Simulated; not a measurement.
# BH3, PBE: a self-consistent calculation at fixed positions

Program: an electronic-structure code (development build), plane waves with its own PAW datasets. The system is an isolated atom, molecule or cluster in a periodic box.

## Input

Lengths are in Å, energies in eV and positions fractional. Keys for the starting density, mixing and convergence are left out.

```yaml
crystal:
  lattice:
    - [9.592338, 0.0, 0.0]
    - [0.0, 9.060477, 0.0]
    - [0.0, 0.0, 8.831868]
  atoms:
    - { symbol: B, position: [0.490998041, 0.482156396, 0.516736873] }
    - { symbol: H, position: [0.399689134, 0.423151385, 0.565895528] }
    - { symbol: H, position: [0.472095266, 0.576848615, 0.434104472] }
    - { symbol: H, position: [0.600310866, 0.445631787, 0.541131851] }
kpoints:
  mp_grid: { grid: [1, 1, 1], shift: [0.0, 0.0, 0.0] }
magnetization:
  spin_polarized: false
scf:
  occupations: { method: fixed }
  lower_state_search: "off"
hamiltonian:
  pseudopotentials: { kind: paw }
  xc: pbe
basis:
  ecutwfc: 420
```

## Result

- Free energy: -202.3245 eV per cell, -50.5811 eV per atom (its zero depends on the PAW datasets)
- Valence electrons: 6
- k-points at the start of the run: 1
- Spin: not polarised

Electrons near each atom are the smooth valence density's integral over a sphere (radii in Å: B 1.15, H 0.66). The spheres may overlap, only waves up to 11 Å⁻¹ are summed, and the values aren't ionic charges.

| Atom | Electrons |
|---|---|
| B 1 | 3.37 |
| H 2 | 0.86 |
| H 3 | 0.84 |
| H 4 | 0.86 |

Long-wave Fourier components of the smooth valence density, as its integral over the cell times exp(-iG·r), in electrons:

| h k l | d, Å | Re | Im |
|---|---|---|---|
| 1 0 0 | 9.592 | -5.23 | -0.32 |
| 0 1 0 | 9.060 | -5.32 | -0.63 |
| 0 0 1 | 8.832 | -5.40 | 0.53 |
| 1 1 0 | 6.587 | 4.64 | 0.71 |
| 1 -1 0 | 6.587 | 4.66 | -0.20 |
| 1 0 1 | 6.497 | 4.75 | -0.12 |
| 1 0 -1 | 6.497 | 4.68 | 0.64 |
| 0 1 1 | 6.324 | 5.34 | 0.10 |
| 0 1 -1 | 6.324 | 4.27 | 1.03 |
| 1 1 1 | 5.280 | -4.69 | -0.36 |
| 1 1 -1 | 5.280 | -3.72 | -0.87 |
| 1 -1 1 | 5.280 | -3.76 | 0.64 |
| 1 -1 -1 | 5.280 | -4.65 | -0.21 |
| 2 0 0 | 4.796 | 3.40 | 0.53 |

This state isn't known to be the ground state.
